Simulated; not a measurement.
# O4IPrBi2, PBE +U: a self-consistent calculation at fixed positions

Program: an electronic-structure code (development build), plane waves with its own PAW datasets. The cell matches entry 1526535 of the Crystallography Open Database, at 1.009 times its volume per atom.

## Input

Lengths are in Å, energies in eV and positions fractional. Keys for the starting density, mixing and convergence are left out.

```yaml
crystal:
  lattice:
    - [3.981421, 0.0, 0.0]
    - [0.0, 3.981421, 0.0]
    - [0.0, 0.0, 9.649103]
  atoms:
    - { symbol: O, position: [0.5, 0.0, 0.85], spin: 0.0 }
    - { symbol: O, position: [0.0, 0.5, 0.85], spin: 0.0 }
    - { symbol: O, position: [0.5, 0.0, 0.15], spin: 0.0 }
    - { symbol: O, position: [0.0, 0.5, 0.15], spin: 0.0 }
    - { symbol: I, position: [0.0, 0.0, 0.5], spin: 0.0 }
    - { symbol: Pr, position: [0.0, 0.0, 0.0], spin: 2.0 }
    - { symbol: Bi, position: [0.5, 0.5, 0.7365], spin: 0.0 }
    - { symbol: Bi, position: [0.5, 0.5, 0.2635], spin: 0.0 }
kpoints:
  mp_grid: { grid: [5, 5, 2], shift: [0.5, 0.5, 0.0] }
magnetization:
  spin_polarized: true
scf:
  occupations: { method: fermi_dirac, width: 0.0778 }
hamiltonian:
  pseudopotentials: { kind: paw }
  xc: pbe
  hubbard:
    projectors: atomic
    sites: [{ species: Pr, l: f, u_eff: 3.73 }]
    double_counting: amf
basis:
  ecutwfc: 420
```

## Result

- Free energy: -41517.7150 eV per cell, -5189.7144 eV per atom (its zero depends on the PAW datasets)
- Energy extrapolated to zero smearing: -41517.7150 eV per cell
- Valence electrons: 84
- k-points at the start of the run: 26 (the crystal's symmetry wasn't imposed)
- Spin: collinear, with every site's spin moment under 0.01 μB

Electrons near each atom are the smooth valence density's integral over a sphere (radii in Å: O 0.95, I 1.40, Pr 1.40, Bi 1.40). The spheres may overlap, only waves up to 11 Å⁻¹ are summed, and the values aren't ionic charges.

| Atom | Electrons |
|---|---|
| O 1 | 5.67 |
| O 2 | 5.67 |
| O 3 | 5.67 |
| O 4 | 5.67 |
| I 5 | 15.12 |
| Pr 6 | 10.45 |
| Bi 7 | 12.67 |
| Bi 8 | 12.67 |

Eigenvalues of the Hubbard occupation matrices (spin up; spin down):

- Pr 6 4f: 0.01 0.02 0.03 0.03 0.03 0.07 1.00; 0.01 0.02 0.03 0.03 0.03 0.07 1.00

Long-wave Fourier components of the smooth valence density, as its integral over the cell times exp(-iG·r), in electrons:

| h k l | d, Å | Re | Im |
|---|---|---|---|
| 0 0 1 | 9.649 | 7.18 | 0.00 |
| 0 0 2 | 4.825 | -6.14 | 0.00 |
| 0 1 0 | 3.981 | 0.41 | 0.00 |
| 1 0 0 | 3.981 | 0.40 | 0.00 |
| 0 1 1 | 3.680 | -2.87 | 0.00 |
| 0 1 -1 | 3.680 | -2.87 | 0.00 |
| 1 0 1 | 3.680 | -2.87 | 0.00 |
| 1 0 -1 | 3.680 | -2.87 | 0.00 |
| 0 0 3 | 3.216 | -18.2 | 0.00 |
| 0 1 2 | 3.071 | 32.0 | 0.00 |
| 0 1 -2 | 3.071 | 32.0 | 0.00 |
| 1 0 2 | 3.071 | 32.0 | 0.00 |
| 1 0 -2 | 3.071 | 32.0 | 0.00 |
| 1 1 0 | 2.815 | 11.9 | 0.00 |

This state isn't known to be the ground state. An open f shell has many self-consistent states, and a run often ends in a higher one.
